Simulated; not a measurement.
# H4O4Pb4I4, a composed functional: a self-consistent calculation at fixed positions

Program: an electronic-structure code (development build), plane waves with its own PAW datasets. The cell is a known structure type with other elements put in, at an estimated volume. It was generated, and needn't be a real material.

## Input

Lengths are in Å, energies in eV and positions fractional. Keys for the starting density, mixing and convergence are left out.

```yaml
crystal:
  lattice:
    - [7.756471, 0.0, 0.0]
    - [0.0, 4.290434, 0.0]
    - [0.0, 0.0, 10.517125]
  atoms:
    - { symbol: H, position: [0.2985, 0.25, 0.3863] }
    - { symbol: H, position: [0.2015, 0.75, 0.8863] }
    - { symbol: H, position: [0.7985, 0.25, 0.1137] }
    - { symbol: H, position: [0.7015, 0.75, 0.6137] }
    - { symbol: O, position: [0.379, 0.25, 0.4617] }
    - { symbol: O, position: [0.121, 0.75, 0.9617] }
    - { symbol: O, position: [0.879, 0.25, 0.0383] }
    - { symbol: O, position: [0.621, 0.75, 0.5383] }
    - { symbol: Pb, position: [0.1941, 0.25, 0.0832] }
    - { symbol: Pb, position: [0.3059, 0.75, 0.5832] }
    - { symbol: Pb, position: [0.6941, 0.25, 0.4168] }
    - { symbol: Pb, position: [0.8059, 0.75, 0.9168] }
    - { symbol: I, position: [0.0536, 0.75, 0.32] }
    - { symbol: I, position: [0.4464, 0.25, 0.82] }
    - { symbol: I, position: [0.5536, 0.75, 0.18] }
    - { symbol: I, position: [0.9464, 0.25, 0.68] }
kpoints:
  mp_grid: { grid: [3, 4, 2], shift: [0.5, 0.0, 0.5] }
magnetization:
  spin_polarized: false
scf:
  occupations: { method: fermi_dirac, width: 0.0747 }
  lower_state_search: "off"
hamiltonian:
  pseudopotentials: { kind: paw }
  xc:
    exchange: { pbe: { weight: 1.0, kappa: 1.266, mu: 0.2151 } }
    correlation: lyp
basis:
  ecutwfc: 420
```

## Result

- Free energy: -79967.0948 eV per cell, -4997.9434 eV per atom (its zero depends on the PAW datasets)
- Energy extrapolated to zero smearing: -79967.0948 eV per cell
- Valence electrons: 152
- k-points at the start of the run: 6
- Spin: not polarised

Electrons near each atom are the smooth valence density's integral over a sphere (radii in Å: H 0.66, O 0.95, Pb 1.40, I 1.40). The spheres may overlap, only waves up to 11 Å⁻¹ are summed, and the values aren't ionic charges.

| Atom | Electrons |
|---|---|
| H 1 | 0.96 |
| H 2 | 0.96 |
| H 3 | 0.96 |
| H 4 | 0.96 |
| O 5 | 5.75 |
| O 6 | 5.75 |
| O 7 | 5.75 |
| O 8 | 5.75 |
| Pb 9 | 11.78 |
| Pb 10 | 11.78 |
| Pb 11 | 11.78 |
| Pb 12 | 11.78 |
| I 13 | 15.14 |
| I 14 | 15.14 |
| I 15 | 15.14 |
| I 16 | 15.14 |

Long-wave Fourier components of the smooth valence density, as its integral over the cell times exp(-iG·r), in electrons:

| h k l | d, Å | Re | Im |
|---|---|---|---|
| 1 0 1 | 6.242 | 6.72 | 0.00 |
| 1 0 -1 | 6.242 | 6.72 | 0.00 |
| 0 0 2 | 5.259 | 6.01 | 0.00 |
| 1 0 2 | 4.353 | -9.60 | 0.00 |
| 1 0 -2 | 4.353 | 9.60 | 0.00 |
| 0 1 1 | 3.973 | 19.6 | 0.00 |
| 0 1 -1 | 3.973 | -19.6 | 0.00 |
| 2 0 0 | 3.878 | 9.03 | 0.00 |
| 2 0 1 | 3.639 | -32.2 | 0.00 |
| 2 0 -1 | 3.639 | 32.2 | 0.00 |
| 1 1 1 | 3.536 | -19.5 | 0.00 |
| 1 1 -1 | 3.536 | -19.5 | 0.00 |
| 1 -1 1 | 3.536 | 19.5 | 0.00 |
| 1 -1 -1 | 3.536 | 19.5 | 0.00 |

This state isn't known to be the ground state.
